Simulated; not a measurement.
# BiSn3, r2SCAN: a self-consistent calculation at fixed positions

Program: an electronic-structure code (development build), plane waves with its own PAW datasets. The cell is a known structure type with other elements put in, at an estimated volume. It was generated, and needn't be a real material.

## Input

Lengths are in Å, energies in eV and positions fractional. Keys for the starting density, mixing and convergence are left out.

```yaml
crystal:
  lattice:
    - [4.870233, 0.0, 0.0]
    - [0.0, 4.870233, 0.0]
    - [0.0, 0.0, 4.870233]
  atoms:
    - { symbol: Bi, position: [0.0, 0.0, 0.0] }
    - { symbol: Sn, position: [0.0, 0.5, 0.5] }
    - { symbol: Sn, position: [0.5, 0.0, 0.5] }
    - { symbol: Sn, position: [0.5, 0.5, 0.0] }
kpoints:
  mp_grid: { grid: [4, 4, 4], shift: [0.5, 0.5, 0.5] }
magnetization:
  spin_polarized: false
scf:
  occupations: { method: gaussian, width: 0.0114 }
  lower_state_search: "off"
hamiltonian:
  pseudopotentials: { kind: paw }
  xc: r2scan
basis:
  ecutwfc: 500
```

## Result

- Free energy: -30525.8793 eV per cell, -7631.4698 eV per atom (its zero depends on the PAW datasets)
- Energy extrapolated to zero smearing: -30525.8782 eV per cell
- Valence electrons: 57
- k-points at the start of the run: 4
- Spin: not polarised

Electrons near each atom are the smooth valence density's integral over a sphere (radii in Å: Bi 1.40, Sn 1.40). The spheres may overlap, only waves up to 11 Å⁻¹ are summed, and the values aren't ionic charges.

| Atom | Electrons |
|---|---|
| Bi 1 | 12.76 |
| Sn 2 | 12.09 |
| Sn 3 | 12.09 |
| Sn 4 | 12.09 |

Long-wave Fourier components of the smooth valence density, as its integral over the cell times exp(-iG·r), in electrons:

| h k l | d, Å | Re | Im |
|---|---|---|---|
| 0 0 1 | 4.870 | 0.38 | 0.00 |
| 0 1 0 | 4.870 | 0.38 | 0.00 |
| 1 0 0 | 4.870 | 0.38 | 0.00 |
| 0 1 1 | 3.444 | -0.04 | 0.00 |
| 0 1 -1 | 3.444 | -0.04 | 0.00 |
| 1 0 1 | 3.444 | -0.04 | 0.00 |
| 1 0 -1 | 3.444 | -0.04 | 0.00 |
| 1 1 0 | 3.444 | -0.04 | 0.00 |
| 1 -1 0 | 3.444 | -0.04 | 0.00 |
| 1 1 1 | 2.812 | 30.3 | 0.00 |
| 1 1 -1 | 2.812 | 30.3 | 0.00 |
| 1 -1 1 | 2.812 | 30.3 | 0.00 |
| 1 -1 -1 | 2.812 | 30.3 | 0.00 |
| 0 0 2 | 2.435 | 25.8 | 0.00 |

This state isn't known to be the ground state.
